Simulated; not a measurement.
# La4S8Si2, r2SCAN: a self-consistent calculation at fixed positions

Program: an electronic-structure code (development build), plane waves with its own PAW datasets. The cell is a known structure type with other elements put in, at an estimated volume. It was generated, and needn't be a real material.

## Input

Lengths are in Å, energies in eV and positions fractional. Keys for the starting density, mixing and convergence are left out.

```yaml
crystal:
  lattice:
    - [6.426031, 0.0, 0.0]
    - [0.0, 6.503237, 0.0]
    - [-2.563126, 0.0, 7.68846]
  atoms:
    - { symbol: La, position: [0.78518, 0.25, 0.45238] }
    - { symbol: La, position: [0.21482, 0.75, 0.54762] }
    - { symbol: S, position: [0.0053, 0.0, 0.2361] }
    - { symbol: S, position: [0.9947, 0.5, 0.7639] }
    - { symbol: S, position: [0.9947, 0.0, 0.7639] }
    - { symbol: S, position: [0.0053, 0.5, 0.2361] }
    - { symbol: S, position: [0.4166, 0.25, 0.1353] }
    - { symbol: S, position: [0.5834, 0.75, 0.8647] }
    - { symbol: La, position: [0.72205, 0.25, 0.92783] }
    - { symbol: La, position: [0.27795, 0.75, 0.07217] }
    - { symbol: S, position: [0.3853, 0.25, 0.5625] }
    - { symbol: S, position: [0.6147, 0.75, 0.4375] }
    - { symbol: Si, position: [0.2187, 0.25, 0.2964] }
    - { symbol: Si, position: [0.7813, 0.75, 0.7036] }
kpoints:
  mp_grid: { grid: [3, 3, 3], shift: [0.0, 0.5, 0.5] }
magnetization:
  spin_polarized: false
scf:
  occupations: { method: fermi_dirac }
  lower_state_search: "off"
hamiltonian:
  pseudopotentials: { kind: paw }
  xc: r2scan
basis:
  ecutwfc: 500
```

## Result

- Free energy: -33605.5154 eV per cell, -2400.3940 eV per atom (its zero depends on the PAW datasets)
- Energy extrapolated to zero smearing: -33605.3486 eV per cell
- Valence electrons: 100
- k-points at the start of the run: 10
- Spin: not polarised

Electrons near each atom are the smooth valence density's integral over a sphere (radii in Å: La 1.40, S 1.32, Si 1.40). The spheres may overlap, only waves up to 11 Å⁻¹ are summed, and the values aren't ionic charges.

| Atom | Electrons |
|---|---|
| La 1 | 8.21 |
| La 2 | 8.21 |
| S 3 | 5.58 |
| S 4 | 5.58 |
| S 5 | 5.58 |
| S 6 | 5.58 |
| S 7 | 5.53 |
| S 8 | 5.53 |
| La 9 | 8.17 |
| La 10 | 8.17 |
| S 11 | 5.51 |
| S 12 | 5.51 |
| Si 13 | 4.43 |
| Si 14 | 4.43 |

Long-wave Fourier components of the smooth valence density, as its integral over the cell times exp(-iG·r), in electrons:

| h k l | d, Å | Re | Im |
|---|---|---|---|
| 0 0 1 | 7.689 | -3.89 | 0.00 |
| 1 0 0 | 6.096 | 5.72 | 0.00 |
| 1 0 -1 | 5.742 | 6.03 | 0.00 |
| 0 1 1 | 4.965 | -5.95 | 0.00 |
| 0 1 -1 | 4.965 | 5.95 | 0.00 |
| 1 1 0 | 4.448 | 11.9 | 0.00 |
| 1 -1 0 | 4.448 | -11.9 | 0.00 |
| 1 1 -1 | 4.304 | 2.35 | 0.00 |
| 1 -1 -1 | 4.304 | -2.35 | 0.00 |
| 1 0 1 | 4.177 | -9.21 | 0.00 |
| 1 0 -2 | 3.847 | 2.80 | 0.00 |
| 0 0 2 | 3.844 | 3.03 | 0.00 |
| 1 1 1 | 3.514 | 2.64 | 0.00 |
| 1 -1 1 | 3.514 | -2.64 | 0.00 |

This state isn't known to be the ground state.
